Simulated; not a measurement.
# Na2Ti2F8, PBE +U: a self-consistent calculation at fixed positions

Program: an electronic-structure code (development build), plane waves with its own PAW datasets. The cell is a known structure type with other elements put in, then strained and with its atoms displaced. It was generated, and needn't be a real material.

## Input

Lengths are in Å, energies in eV and positions fractional. Keys for the starting density, mixing and convergence are left out.

```yaml
crystal:
  lattice:
    - [5.657085, -0.046093, -0.009801]
    - [-0.039311, 4.900976, 0.010112]
    - [-1.767719, 0.025623, 5.440331]
  atoms:
    - { symbol: Na, position: [0.494017, 0.494891, 0.990695] }
    - { symbol: Na, position: [0.510832, 0.990539, 0.487156] }
    - { symbol: Ti, position: [0.987114, 0.519008, 0.485062], spin: 1.0 }
    - { symbol: Ti, position: [0.984786, 0.973763, 0.993066], spin: -1.0 }
    - { symbol: F, position: [0.889266, 0.752049, 0.645791] }
    - { symbol: F, position: [0.15907, 0.257149, 0.833538] }
    - { symbol: F, position: [0.124427, 0.227918, 0.342195] }
    - { symbol: F, position: [0.87144, 0.727938, 0.167799] }
    - { symbol: F, position: [0.31623, 0.681025, 0.595824] }
    - { symbol: F, position: [0.714048, 0.14783, 0.893112] }
    - { symbol: F, position: [0.719584, 0.355166, 0.393791] }
    - { symbol: F, position: [0.33172, 0.850403, 0.102012] }
kpoints:
  mp_grid: { grid: [4, 4, 4], shift: [0.0, 0.0, 0.0] }
magnetization:
  spin_polarized: true
scf:
  occupations: { method: fermi_dirac }
hamiltonian:
  pseudopotentials: { kind: paw }
  xc: pbe
  hubbard:
    projectors: all-electron-ortho-atomic
    sites: [{ species: Ti, l: d, u_eff: 2.35 }]
basis:
  ecutwfc: 420
```

## Result

- Free energy: -14448.6688 eV per cell, -1204.0557 eV per atom (its zero depends on the PAW datasets)
- Energy extrapolated to zero smearing: -14448.6675 eV per cell
- Valence electrons: 98
- k-points at the start of the run: 36
- Spin: collinear
- Total spin moment of the cell: about 0.0 μB

Electrons near each atom are the smooth valence density's integral over a sphere (radii in Å: Na 1.40, Ti 1.40, F 0.96). The spheres may overlap, only waves up to 11 Å⁻¹ are summed, and the values aren't ionic charges. The spin moments are the program's own, from other spheres that don't overlap.

| Atom | Electrons | Spin moment, μB |
|---|---|---|
| Na 1 | 8.47 | 0.00 |
| Na 2 | 8.50 | 0.00 |
| Ti 3 | 13.27 | 0.55 |
| Ti 4 | 12.19 | -0.59 |
| F 5 | 6.88 | 0.02 |
| F 6 | 6.73 | -0.01 |
| F 7 | 6.75 | 0.01 |
| F 8 | 6.84 | -0.02 |
| F 9 | 6.77 | 0.00 |
| F 10 | 6.82 | 0.01 |
| F 11 | 6.89 | -0.01 |
| F 12 | 6.74 | 0.01 |

Long-wave Fourier components of the smooth valence density, as its integral over the cell times exp(-iG·r), in electrons:

| h k l | d, Å | Re | Im |
|---|---|---|---|
| 0 0 1 | 5.437 | -1.24 | -1.16 |
| 1 0 0 | 5.377 | 12.8 | 1.58 |
| 0 1 0 | 4.901 | 0.69 | 3.66 |
| 1 0 -1 | 4.604 | -3.91 | -0.02 |
| 0 1 1 | 3.648 | 12.1 | -0.49 |
| 1 -1 0 | 3.647 | -1.88 | -1.56 |
| 0 1 -1 | 3.633 | 10.9 | -2.36 |
| 1 1 0 | 3.597 | -0.09 | -0.35 |
| 1 -1 -1 | 3.382 | 33.5 | -1.00 |
| 1 0 1 | 3.340 | -0.36 | -1.43 |
| 1 1 -1 | 3.330 | 33.9 | 0.55 |
| 1 0 -2 | 2.802 | -1.84 | 0.27 |
| 2 0 -1 | 2.777 | -1.71 | 3.40 |
| 1 -1 1 | 2.768 | 16.4 | 3.57 |

This state isn't known to be the ground state.
